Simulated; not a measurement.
# Dy2F2S2, PBE: a self-consistent calculation at fixed positions

Program: an electronic-structure code (development build), plane waves with its own PAW datasets. The cell is a known structure type with other elements put in, then strained and with its atoms displaced. It was generated, and needn't be a real material.

## Input

Lengths are in Å, energies in eV and positions fractional. Keys for the starting density, mixing and convergence are left out.

```yaml
crystal:
  lattice:
    - [4.11417, 0.015091, -0.029054]
    - [-2.044016, 3.441661, -0.046623]
    - [-2.100911, 1.025095, 6.739604]
  atoms:
    - { symbol: Dy, position: [0.250228, 0.741547, 0.751924] }
    - { symbol: Dy, position: [0.704997, 0.213352, 0.265047] }
    - { symbol: F, position: [0.329715, 0.583201, 0.132198] }
    - { symbol: F, position: [0.61594, 0.341875, 0.88191] }
    - { symbol: S, position: [0.082827, 0.834353, 0.37487] }
    - { symbol: S, position: [0.870667, 0.123852, 0.646993] }
kpoints:
  mp_grid: { grid: [5, 5, 3], shift: [0.0, 0.0, 0.0] }
magnetization:
  spin_polarized: false
scf:
  occupations: { method: fermi_dirac }
  lower_state_search: "off"
hamiltonian:
  pseudopotentials: { kind: paw }
  xc: pbe
basis:
  ecutwfc: 420
```

## Result

- Free energy: -24632.2337 eV per cell, -4105.3723 eV per atom (its zero depends on the PAW datasets)
- Energy extrapolated to zero smearing: -24631.6256 eV per cell
- Valence electrons: 66
- k-points at the start of the run: 38
- Spin: not polarised

Electrons near each atom are the smooth valence density's integral over a sphere (radii in Å: Dy 1.40, F 0.96, S 1.32). The spheres may overlap, only waves up to 11 Å⁻¹ are summed, and the values aren't ionic charges.

| Atom | Electrons |
|---|---|
| Dy 1 | 18.21 |
| Dy 2 | 18.17 |
| F 3 | 6.70 |
| F 4 | 6.71 |
| S 5 | 5.76 |
| S 6 | 5.76 |

Long-wave Fourier components of the smooth valence density, as its integral over the cell times exp(-iG·r), in electrons:

| h k l | d, Å | Re | Im |
|---|---|---|---|
| 0 0 1 | 6.742 | 1.15 | 0.13 |
| 1 0 0 | 3.473 | -5.82 | -1.02 |
| 1 -1 -1 | 3.466 | -1.24 | 0.75 |
| 0 1 0 | 3.418 | -1.79 | -1.10 |
| 1 0 -1 | 3.376 | -25.4 | -4.97 |
| 0 0 2 | 3.371 | -28.1 | 3.04 |
| 1 -1 0 | 3.332 | -28.2 | 0.10 |
| 0 1 1 | 3.229 | -25.6 | -2.33 |
| 0 1 -1 | 2.896 | 8.61 | 0.73 |
| 1 -1 -2 | 2.882 | 8.55 | 1.55 |
| 1 0 1 | 2.862 | 8.83 | 0.40 |
| 1 0 -2 | 2.706 | 9.84 | 2.46 |
| 1 -1 1 | 2.664 | 3.04 | -0.53 |
| 0 1 2 | 2.580 | 3.25 | 1.03 |

This state isn't known to be the ground state.
